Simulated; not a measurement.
# BiO4Br4, r2SCAN: a self-consistent calculation at fixed positions

Program: an electronic-structure code (development build), plane waves with its own PAW datasets. The system is an isolated atom, molecule or cluster in a periodic box.

## Input

Lengths are in Å, energies in eV and positions fractional. Keys for the starting density, mixing and convergence are left out.

```yaml
crystal:
  lattice:
    - [13.401342, 0.0, 0.0]
    - [0.0, 13.401342, 0.0]
    - [0.0, 0.0, 13.401342]
  atoms:
    - { symbol: Bi, position: [0.5, 0.5, 0.5] }
    - { symbol: O, position: [0.5, 0.360007267, 0.575447525] }
    - { symbol: O, position: [0.360007267, 0.5, 0.575447525] }
    - { symbol: Br, position: [0.360007267, 0.360007267, 0.352653876] }
    - { symbol: O, position: [0.5, 0.639992733, 0.575447525] }
    - { symbol: Br, position: [0.360007267, 0.639992733, 0.352653876] }
    - { symbol: O, position: [0.639992733, 0.5, 0.575447525] }
    - { symbol: Br, position: [0.639992733, 0.360007267, 0.352653876] }
    - { symbol: Br, position: [0.639992733, 0.639992733, 0.352653876] }
kpoints:
  mp_grid: { grid: [1, 1, 1], shift: [0.0, 0.0, 0.0] }
magnetization:
  spin_polarized: false
scf:
  occupations: { method: fermi_dirac }
  lower_state_search: "off"
hamiltonian:
  pseudopotentials: { kind: paw }
  xc: r2scan
total_charge: -1
basis:
  ecutwfc: 500
```

## Result

- Free energy: -25841.5514 eV per cell, -2871.2835 eV per atom (its zero depends on the PAW datasets)
- Energy extrapolated to zero smearing: -25841.1339 eV per cell
- Valence electrons: 68
- k-points at the start of the run: 1
- Spin: not polarised

Electrons near each atom are the smooth valence density's integral over a sphere (radii in Å: Bi 1.40, O 0.95, Br 1.40). The spheres may overlap, only waves up to 11 Å⁻¹ are summed, and the values aren't ionic charges.

| Atom | Electrons |
|---|---|
| Bi 1 | 12.76 |
| O 2 | 5.31 |
| O 3 | 5.31 |
| Br 4 | 5.83 |
| O 5 | 5.31 |
| Br 6 | 5.83 |
| O 7 | 5.31 |
| Br 8 | 5.83 |
| Br 9 | 5.83 |

Long-wave Fourier components of the smooth valence density, as its integral over the cell times exp(-iG·r), in electrons:

| h k l | d, Å | Re | Im |
|---|---|---|---|
| 0 0 1 | 13.401 | -52.0 | -10.6 |
| 0 1 0 | 13.401 | -51.2 | 0.00 |
| 1 0 0 | 13.401 | -51.2 | 0.00 |
| 0 1 1 | 9.476 | 40.7 | 4.27 |
| 0 1 -1 | 9.476 | 40.7 | -4.27 |
| 1 0 1 | 9.476 | 40.7 | 4.27 |
| 1 0 -1 | 9.476 | 40.7 | -4.27 |
| 1 1 0 | 9.476 | 39.1 | 0.00 |
| 1 -1 0 | 9.476 | 39.1 | 0.00 |
| 1 1 1 | 7.737 | -32.2 | -1.21 |
| 1 1 -1 | 7.737 | -32.2 | 1.21 |
| 1 -1 1 | 7.737 | -32.2 | -1.21 |
| 1 -1 -1 | 7.737 | -32.2 | 1.21 |
| 0 0 2 | 6.701 | 19.2 | 3.89 |

This state isn't known to be the ground state.
